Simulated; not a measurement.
# Pr3OsH, PBE: a self-consistent calculation at fixed positions

Program: an electronic-structure code (development build), plane waves with its own PAW datasets. The cell is a known structure type with other elements put in, at an estimated volume. It was generated, and needn't be a real material.

## Input

Lengths are in Å, energies in eV and positions fractional. Keys for the starting density, mixing and convergence are left out.

```yaml
crystal:
  lattice:
    - [4.810166, 0.0, 0.0]
    - [0.0, 4.810166, 0.0]
    - [0.0, 0.0, 4.810166]
  atoms:
    - { symbol: Pr, position: [0.5, 0.5, 0.0] }
    - { symbol: Pr, position: [0.0, 0.5, 0.5] }
    - { symbol: Pr, position: [0.5, 0.0, 0.5] }
    - { symbol: Os, position: [0.0, 0.0, 0.0] }
    - { symbol: H, position: [0.5, 0.5, 0.5] }
kpoints:
  mp_grid: { grid: [4, 4, 4], shift: [0.5, 0.5, 0.5] }
magnetization:
  spin_polarized: false
scf:
  occupations: { method: fermi_dirac }
  lower_state_search: "off"
hamiltonian:
  pseudopotentials: { kind: paw }
  xc: pbe
basis:
  ecutwfc: 420
```

## Result

- Free energy: -32202.4059 eV per cell, -6440.4812 eV per atom (its zero depends on the PAW datasets)
- Energy extrapolated to zero smearing: -32201.8539 eV per cell
- Valence electrons: 56
- k-points at the start of the run: 4
- Spin: not polarised

Electrons near each atom are the smooth valence density's integral over a sphere (radii in Å: Pr 1.40, Os 1.40, H 0.66). The spheres may overlap, only waves up to 11 Å⁻¹ are summed, and the values aren't ionic charges.

| Atom | Electrons |
|---|---|
| Pr 1 | 10.53 |
| Pr 2 | 10.53 |
| Pr 3 | 10.53 |
| Os 4 | 14.45 |
| H 5 | 0.68 |

Long-wave Fourier components of the smooth valence density, as its integral over the cell times exp(-iG·r), in electrons:

| h k l | d, Å | Re | Im |
|---|---|---|---|
| 0 0 1 | 4.810 | 2.87 | 0.00 |
| 0 1 0 | 4.810 | 2.87 | 0.00 |
| 1 0 0 | 4.810 | 2.87 | 0.00 |
| 0 1 1 | 3.401 | 4.39 | 0.00 |
| 0 1 -1 | 3.401 | 4.39 | 0.00 |
| 1 0 1 | 3.401 | 4.39 | 0.00 |
| 1 0 -1 | 3.401 | 4.39 | 0.00 |
| 1 1 0 | 3.401 | 4.39 | 0.00 |
| 1 -1 0 | 3.401 | 4.39 | 0.00 |
| 1 1 1 | 2.777 | 22.5 | 0.00 |
| 1 1 -1 | 2.777 | 22.5 | 0.00 |
| 1 -1 1 | 2.777 | 22.5 | 0.00 |
| 1 -1 -1 | 2.777 | 22.5 | 0.00 |
| 0 0 2 | 2.405 | 18.8 | 0.00 |

This state isn't known to be the ground state.
